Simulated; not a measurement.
# Ni2S2Pt, r2SCAN: a self-consistent calculation at fixed positions

Program: an electronic-structure code (development build), plane waves with its own PAW datasets. The cell is a known structure type with other elements put in, then strained and with its atoms displaced. It was generated, and needn't be a real material.

## Input

Lengths are in Å, energies in eV and positions fractional. Keys for the starting density, mixing and convergence are left out.

```yaml
crystal:
  lattice:
    - [0.069154, 3.609049, 0.035441]
    - [3.601811, 0.069154, -0.031824]
    - [1.889068, 1.779426, -5.985847]
  atoms:
    - { symbol: Ni, position: [0.774037, 0.250084, 0.492416] }
    - { symbol: Ni, position: [0.255267, 0.744192, 0.502752] }
    - { symbol: S, position: [0.349594, 0.369994, 0.279717] }
    - { symbol: S, position: [0.626251, 0.640121, 0.72284] }
    - { symbol: Pt, position: [0.014571, 0.989605, 0.996006] }
kpoints:
  mp_grid: { grid: [5, 5, 3], shift: [0.0, 0.5, 0.5] }
magnetization:
  spin_polarized: true
scf:
  occupations: { method: methfessel_paxton, width: 0.2847 }
hamiltonian:
  pseudopotentials: { kind: paw }
  xc: r2scan
basis:
  ecutwfc: 500
```

## Result

- Free energy: -26037.6202 eV per cell, -5207.5240 eV per atom (its zero depends on the PAW datasets)
- Energy extrapolated to zero smearing: -26037.6189 eV per cell
- Valence electrons: 66
- k-points at the start of the run: 38
- Spin: collinear, with every site's spin moment under 0.01 μB

Electrons near each atom are the smooth valence density's integral over a sphere (radii in Å: Ni 1.38, S 1.32, Pt 1.40). The spheres may overlap, only waves up to 11 Å⁻¹ are summed, and the values aren't ionic charges.

| Atom | Electrons |
|---|---|
| Ni 1 | 18.17 |
| Ni 2 | 18.18 |
| S 3 | 5.53 |
| S 4 | 5.47 |
| Pt 5 | 16.55 |

Long-wave Fourier components of the smooth valence density, as its integral over the cell times exp(-iG·r), in electrons:

| h k l | d, Å | Re | Im |
|---|---|---|---|
| 0 0 1 | 5.986 | -19.1 | -0.10 |
| 1 0 0 | 3.473 | 9.84 | -1.60 |
| 0 1 1 | 3.465 | 7.86 | 1.26 |
| 1 0 1 | 3.434 | 7.41 | -1.03 |
| 0 1 0 | 3.430 | 7.48 | 0.92 |
| 0 0 2 | 2.993 | 33.2 | 1.45 |
| 1 0 -1 | 2.703 | 11.0 | -0.59 |
| 0 1 2 | 2.697 | 14.6 | 1.02 |
| 1 0 2 | 2.649 | 12.9 | -0.18 |
| 0 1 -1 | 2.649 | 14.3 | 0.31 |
| 1 1 1 | 2.598 | -11.9 | 1.63 |
| 1 -1 0 | 2.500 | -12.1 | 1.68 |
| 1 1 0 | 2.385 | 31.8 | -2.03 |
| 1 1 2 | 2.382 | 31.7 | -0.88 |

This state isn't known to be the ground state.
